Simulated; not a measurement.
# EuB2Ir3, r2SCAN: a self-consistent calculation at fixed positions

Program: an electronic-structure code (development build), plane waves with its own PAW datasets. The cell is a known structure type with other elements put in, then strained and with its atoms displaced. It was generated, and needn't be a real material.

## Input

Lengths are in Å, energies in eV and positions fractional. Keys for the starting density, mixing and convergence are left out.

```yaml
crystal:
  lattice:
    - [5.607371, 0.122288, -0.024549]
    - [-2.697781, 4.766081, 0.027827]
    - [-0.013562, 0.009921, 3.249702]
  atoms:
    - { symbol: Eu, position: [0.005451, 0.027884, 0.944418] }
    - { symbol: B, position: [0.343115, 0.702747, 0.03731] }
    - { symbol: B, position: [0.665598, 0.385213, 0.879684] }
    - { symbol: Ir, position: [0.528909, 0.010736, 0.487749] }
    - { symbol: Ir, position: [0.475467, 0.535921, 0.42857] }
    - { symbol: Ir, position: [0.972275, 0.520322, 0.552724] }
kpoints:
  mp_grid: { grid: [4, 4, 6], shift: [0.0, 0.5, 0.0] }
magnetization:
  spin_polarized: false
scf:
  occupations: { method: fermi_dirac }
  lower_state_search: standard
hamiltonian:
  pseudopotentials: { kind: paw }
  xc: r2scan
basis:
  ecutwfc: 500
```

## Result

- Free energy: -44933.7613 eV per cell, -7488.9602 eV per atom (its zero depends on the PAW datasets)
- Energy extrapolated to zero smearing: -44933.6908 eV per cell
- Valence electrons: 74
- k-points at the start of the run: 48
- Spin: not polarised

Electrons near each atom are the smooth valence density's integral over a sphere (radii in Å: Eu 1.40, B 1.15, Ir 1.40). The spheres may overlap, only waves up to 11 Å⁻¹ are summed, and the values aren't ionic charges.

| Atom | Electrons |
|---|---|
| Eu 1 | 14.74 |
| B 2 | 3.24 |
| B 3 | 3.25 |
| Ir 4 | 16.25 |
| Ir 5 | 16.43 |
| Ir 6 | 16.29 |

Long-wave Fourier components of the smooth valence density, as its integral over the cell times exp(-iG·r), in electrons:

| h k l | d, Å | Re | Im |
|---|---|---|---|
| 1 0 0 | 4.940 | -2.71 | 2.41 |
| 0 1 0 | 4.824 | -2.59 | 2.25 |
| 1 -1 0 | 4.756 | -2.72 | 3.95 |
| 0 0 1 | 3.250 | -18.2 | 2.27 |
| 1 1 0 | 2.843 | 1.84 | -1.45 |
| 2 -1 0 | 2.802 | 3.70 | -10.4 |
| 1 -2 0 | 2.738 | 1.84 | 2.85 |
| 1 0 -1 | 2.720 | 17.4 | -12.6 |
| 1 0 1 | 2.709 | 13.7 | 7.85 |
| 0 1 1 | 2.703 | 16.1 | -0.58 |
| 1 -1 -1 | 2.696 | 13.5 | 2.51 |
| 0 1 -1 | 2.687 | 12.5 | -5.71 |
| 1 -1 1 | 2.670 | 19.4 | -3.07 |
| 2 0 0 | 2.470 | 29.4 | 2.02 |

This state isn't known to be the ground state.
